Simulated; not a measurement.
# Ni4Ce4, r2SCAN: a self-consistent calculation at fixed positions

Program: an electronic-structure code (development build), plane waves with its own PAW datasets. The cell is a known structure type with other elements put in, at an estimated volume. It was generated, and needn't be a real material.

## Input

Lengths are in Å, energies in eV and positions fractional. Keys for the starting density, mixing and convergence are left out.

```yaml
crystal:
  lattice:
    - [5.952133, 0.0, 0.0]
    - [0.0, 3.696917, 0.0]
    - [0.0, 0.0, 6.570133]
  atoms:
    - { symbol: Ni, position: [0.0053, 0.25, 0.2037] }
    - { symbol: Ni, position: [0.4947, 0.75, 0.7037] }
    - { symbol: Ni, position: [0.5053, 0.25, 0.2963] }
    - { symbol: Ni, position: [0.9947, 0.75, 0.7963] }
    - { symbol: Ce, position: [0.1992, 0.25, 0.5808] }
    - { symbol: Ce, position: [0.3008, 0.75, 0.0808] }
    - { symbol: Ce, position: [0.6992, 0.25, 0.9192] }
    - { symbol: Ce, position: [0.8008, 0.75, 0.4192] }
kpoints:
  mp_grid: { grid: [3, 5, 3], shift: [0.5, 0.5, 0.5] }
magnetization:
  spin_polarized: false
scf:
  occupations: { method: gaussian, width: 0.0132 }
  lower_state_search: standard
hamiltonian:
  pseudopotentials: { kind: paw }
  xc: r2scan
basis:
  ecutwfc: 500
```

## Result

- Free energy: -49739.2159 eV per cell, -6217.4020 eV per atom (its zero depends on the PAW datasets)
- Energy extrapolated to zero smearing: -49739.2156 eV per cell
- Valence electrons: 120
- k-points at the start of the run: 12
- Spin: not polarised

Electrons near each atom are the smooth valence density's integral over a sphere (radii in Å: Ni 1.38, Ce 1.40). The spheres may overlap, only waves up to 11 Å⁻¹ are summed, and the values aren't ionic charges.

| Atom | Electrons |
|---|---|
| Ni 1 | 18.03 |
| Ni 2 | 18.03 |
| Ni 3 | 18.03 |
| Ni 4 | 18.03 |
| Ce 5 | 9.69 |
| Ce 6 | 9.69 |
| Ce 7 | 9.69 |
| Ce 8 | 9.69 |

Long-wave Fourier components of the smooth valence density, as the integral over the cell of the density times exp(-iG·r), in electrons:

| h k l | d, Å | Re | Im |
|---|---|---|---|
| 1 0 1 | 4.411 | 9.81 | 0.00 |
| 1 0 -1 | 4.411 | 9.81 | 0.00 |
| 0 0 2 | 3.285 | -36.5 | 0.00 |
| 0 1 1 | 3.222 | -44.3 | 0.00 |
| 0 1 -1 | 3.222 | 44.3 | 0.00 |
| 2 0 0 | 2.976 | 40.1 | 0.00 |
| 1 0 2 | 2.876 | -14.6 | 0.00 |
| 1 0 -2 | 2.876 | 14.6 | 0.00 |
| 1 1 1 | 2.833 | 13.1 | 0.00 |
| 1 1 -1 | 2.833 | 13.1 | 0.00 |
| 1 -1 1 | 2.833 | -13.1 | 0.00 |
| 1 -1 -1 | 2.833 | -13.1 | 0.00 |
| 2 0 1 | 2.711 | 1.07 | 0.00 |
| 2 0 -1 | 2.711 | -1.07 | 0.00 |

This state isn't known to be the ground state. Spin polarisation was switched off, and a magnetic state may lie much lower.
